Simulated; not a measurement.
# Fe2Ge2Pr, PBE: a self-consistent calculation at fixed positions

Program: an electronic-structure code (development build), plane waves with its own PAW datasets. The cell is a crystal's, with a point defect. It was generated, and needn't be a real material.

## Input

Lengths are in Å, energies in eV and positions fractional. Keys for the starting density, mixing and convergence are left out.

```yaml
crystal:
  lattice:
    - [0.015188, 4.077303, -0.053016]
    - [4.078352, 0.015188, -0.014492]
    - [2.065424, 2.114487, -5.310836]
  atoms:
    - { symbol: Fe, position: [0.769411, 0.23272, 0.527553] }
    - { symbol: Ge, position: [0.260337, 0.709655, 0.473175] }
    - { symbol: Ge, position: [0.355006, 0.306453, 0.208477] }
    - { symbol: Fe, position: [0.601133, 0.587143, 0.761849] }
    - { symbol: Pr, position: [0.949083, 0.982286, 0.006569] }
kpoints:
  mp_grid: { grid: [5, 5, 4], shift: [0.5, 0.5, 0.5] }
magnetization:
  spin_polarized: true
scf:
  occupations: { method: cold, width: 0.1859 }
hamiltonian:
  pseudopotentials: { kind: paw }
  xc: pbe
basis:
  ecutwfc: 420
```

## Result

- Free energy: -24486.0077 eV per cell, -4897.2015 eV per atom (its zero depends on the PAW datasets)
- Energy extrapolated to zero smearing: -24486.0079 eV per cell
- Valence electrons: 73
- k-points at the start of the run: 50
- Spin: collinear
- Total spin moment of the cell: about 1.9 μB

Electrons near each atom are the smooth valence density's integral over a sphere (radii in Å: Fe 1.40, Ge 1.40, Pr 1.40). The spheres may overlap, only waves up to 11 Å⁻¹ are summed, and the values aren't ionic charges. The spin moments are the program's own, from other spheres that don't overlap.

| Atom | Electrons | Spin moment, μB |
|---|---|---|
| Fe 1 | 15.64 | 2.29 |
| Ge 2 | 13.18 | -0.01 |
| Ge 3 | 13.38 | -0.03 |
| Fe 4 | 15.86 | 1.91 |
| Pr 5 | 10.49 | -2.04 |

Long-wave Fourier components of the smooth valence density, as the integral over the cell of the density times exp(-iG·r), in electrons:

| h k l | d, Å | Re | Im |
|---|---|---|---|
| 0 0 1 | 5.276 | -12.1 | 2.47 |
| 1 0 1 | 3.836 | -16.2 | -4.93 |
| 0 1 1 | 3.813 | -5.60 | -6.10 |
| 0 1 0 | 3.795 | -8.69 | -4.96 |
| 1 0 0 | 3.770 | -9.12 | 3.28 |
| 1 1 1 | 2.894 | 2.13 | 11.2 |
| 1 -1 0 | 2.873 | 5.39 | 2.80 |
| 1 0 2 | 2.698 | 20.7 | 3.34 |
| 0 1 2 | 2.673 | 3.76 | -0.57 |
| 0 1 -1 | 2.654 | 14.5 | 6.10 |
| 0 0 2 | 2.638 | 4.65 | -3.91 |
| 1 0 -1 | 2.629 | 17.8 | 1.59 |
| 1 1 2 | 2.562 | 26.6 | 8.06 |
| 1 -1 1 | 2.537 | 23.5 | -3.28 |

This state isn't known to be the ground state. An open f shell has many self-consistent states, and a run often ends in a higher one.
